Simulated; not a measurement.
# Sm8In4, PBE: a self-consistent calculation at fixed positions

Program: an electronic-structure code (development build), plane waves with its own PAW datasets. The cell matches entry 1539141 of the Crystallography Open Database, at 1.000 times its volume per atom.

## Input

Lengths are in Å, energies in eV and positions fractional. Keys for the starting density, mixing and convergence are left out.

```yaml
crystal:
  lattice:
    - [2.72694122, 4.72319819, 0.0]
    - [-2.72694122, 4.72319819, 6.8058533]
    - [5.45388245, 0.0, 6.8058533]
  atoms:
    - { symbol: Sm, position: [0.125, 0.5417, 0.2083], spin: 5.0 }
    - { symbol: Sm, position: [0.625, 0.0417, 0.7083], spin: 5.0 }
    - { symbol: Sm, position: [0.37495, 0.95835, 0.29165], spin: 5.0 }
    - { symbol: Sm, position: [0.87495, 0.45835, 0.79165], spin: 5.0 }
    - { symbol: In, position: [0.375, 0.2917, 0.9583] }
    - { symbol: In, position: [0.875, 0.7917, 0.4583] }
    - { symbol: In, position: [0.12495, 0.20835, 0.54165] }
    - { symbol: In, position: [0.62495, 0.70835, 0.04165] }
    - { symbol: Sm, position: [0.0, 0.0, 0.0], spin: 5.0 }
    - { symbol: Sm, position: [0.5, 0.5, 0.5], spin: 5.0 }
    - { symbol: Sm, position: [0.25, 0.75, 0.75], spin: 5.0 }
    - { symbol: Sm, position: [0.75, 0.25, 0.25], spin: 5.0 }
kpoints:
  mp_grid: { grid: [4, 3, 3], shift: [0.0, 0.0, 0.0] }
magnetization:
  spin_polarized: true
scf:
  occupations: { method: fermi_dirac }
hamiltonian:
  pseudopotentials: { kind: paw }
  xc: pbe
basis:
  ecutwfc: 420
```

## Result

- Free energy: -88352.3094 eV per cell, -7362.6925 eV per atom (its zero depends on the PAW datasets)
- Energy extrapolated to zero smearing: -88351.3509 eV per cell
- Valence electrons: 180
- k-points at the start of the run: 19
- Spin: collinear
- Total spin moment of the cell: about 48.1 μB

Electrons near each atom are the smooth valence density's integral over a sphere (radii in Å: Sm 1.40, In 1.40). The spheres may overlap, only waves up to 11 Å⁻¹ are summed, and the values aren't ionic charges. The spin moments are the program's own, from other spheres that don't overlap.

| Atom | Electrons | Spin moment, μB |
|---|---|---|
| Sm 1 | 13.80 | 5.67 |
| Sm 2 | 13.80 | 5.67 |
| Sm 3 | 13.80 | 5.67 |
| Sm 4 | 13.80 | 5.67 |
| In 5 | 11.57 | -0.04 |
| In 6 | 11.57 | -0.04 |
| In 7 | 11.57 | -0.04 |
| In 8 | 11.57 | -0.04 |
| Sm 9 | 13.79 | 5.84 |
| Sm 10 | 13.79 | 5.84 |
| Sm 11 | 13.79 | 5.84 |
| Sm 12 | 13.79 | 5.84 |

Long-wave Fourier components of the smooth valence density, as its integral over the cell times exp(-iG·r), in electrons:

| h k l | d, Å | Re | Im |
|---|---|---|---|
| 0 1 -1 | 4.723 | 3.57 | 0.01 |
| 1 0 1 | 4.723 | 3.56 | -0.01 |
| 1 1 0 | 4.723 | 3.59 | 0.00 |
| 0 2 0 | 3.880 | 5.19 | 0.00 |
| 0 0 2 | 3.880 | -5.20 | 0.00 |
| 1 -1 0 | 3.880 | -5.18 | 0.00 |
| 1 1 2 | 3.880 | 5.19 | 0.00 |
| 1 0 -1 | 3.880 | 5.19 | 0.00 |
| 1 2 1 | 3.880 | -5.18 | 0.00 |
| 0 2 2 | 3.403 | -33.7 | 0.00 |
| 0 1 3 | 2.761 | 62.0 | 0.01 |
| 0 3 1 | 2.761 | 62.0 | -0.01 |
| 1 -2 -1 | 2.761 | 62.0 | 0.01 |
| 1 2 3 | 2.761 | 62.0 | 0.01 |

This state isn't known to be the ground state. An open f shell has many self-consistent states, and a run often ends in a higher one.
